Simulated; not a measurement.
# Cl8Pa2, r2SCAN with spin-orbit coupling: a self-consistent calculation at fixed positions

Program: an electronic-structure code (development build), plane waves with its own PAW datasets. The cell is a known structure type with other elements put in, at an estimated volume. It was generated, and needn't be a real material.

## Input

Lengths are in Å, energies in eV and positions fractional. Keys for the starting density, mixing and convergence are left out.

```yaml
crystal:
  lattice:
    - [-4.202538, 4.202538, 3.789619]
    - [4.202538, -4.202538, 3.789619]
    - [4.202538, 4.202538, -3.789619]
  atoms:
    - { symbol: Cl, position: [0.361, 0.804, 0.557] }
    - { symbol: Cl, position: [0.804, 0.747, 0.443] }
    - { symbol: Cl, position: [0.747, 0.804, 0.943] }
    - { symbol: Cl, position: [0.804, 0.361, 0.057] }
    - { symbol: Cl, position: [0.639, 0.196, 0.443] }
    - { symbol: Cl, position: [0.196, 0.639, 0.943] }
    - { symbol: Cl, position: [0.253, 0.196, 0.057] }
    - { symbol: Cl, position: [0.196, 0.253, 0.557] }
    - { symbol: Pa, position: [0.125, 0.875, 0.25] }
    - { symbol: Pa, position: [0.875, 0.125, 0.75] }
kpoints:
  mp_grid: { grid: [3, 3, 3], shift: [0.0, 0.0, 0.0] }
magnetization:
  noncollinear: true
  spin_orbit: true
scf:
  occupations: { method: fermi_dirac }
hamiltonian:
  pseudopotentials: { kind: paw_fr }
  xc: r2scan
basis:
  ecutwfc: 500
```

## Result

- Free energy: -35941.4008 eV per cell, -3594.1401 eV per atom (its zero depends on the PAW datasets)
- Energy extrapolated to zero smearing: -35941.1723 eV per cell
- Valence electrons: 82
- k-points at the start of the run: 6
- Spin: spinor wavefunctions, with every site's spin moment under 0.01 μB

Electrons near each atom are the smooth valence density's integral over a sphere (radii in Å: Cl 1.28, Pa 1.40). The spheres may overlap, only waves up to 11 Å⁻¹ are summed, and the values aren't ionic charges.

| Atom | Electrons |
|---|---|
| Cl 1 | 6.28 |
| Cl 2 | 6.28 |
| Cl 3 | 6.28 |
| Cl 4 | 6.28 |
| Cl 5 | 6.28 |
| Cl 6 | 6.28 |
| Cl 7 | 6.28 |
| Cl 8 | 6.28 |
| Pa 9 | 9.58 |
| Pa 10 | 9.58 |

Long-wave Fourier components of the smooth valence density, as its integral over the cell times exp(-iG·r), in electrons:

| h k l | d, Å | Re | Im |
|---|---|---|---|
| 0 1 0 | 5.629 | 13.0 | 0.00 |
| 0 1 -1 | 5.629 | -13.0 | 0.00 |
| 1 0 0 | 5.629 | 13.0 | 0.00 |
| 1 0 -1 | 5.629 | 13.0 | 0.00 |
| 1 -1 1 | 4.202 | -19.2 | 0.00 |
| 1 -1 -1 | 4.202 | 19.2 | 0.00 |
| 0 1 1 | 3.368 | -1.53 | 0.00 |
| 0 1 -2 | 3.368 | 1.53 | 0.00 |
| 1 0 1 | 3.368 | 1.53 | 0.00 |
| 1 0 -2 | 3.368 | 1.53 | 0.00 |
| 1 -2 0 | 3.368 | 1.53 | 0.00 |
| 1 -2 1 | 3.368 | 1.53 | 0.00 |
| 2 -1 0 | 3.368 | 1.53 | 0.00 |
| 2 -1 -1 | 3.368 | -1.53 | 0.00 |

A later search on this cell and these settings reached a state 44 meV per atom lower, so the state above isn't the ground state.
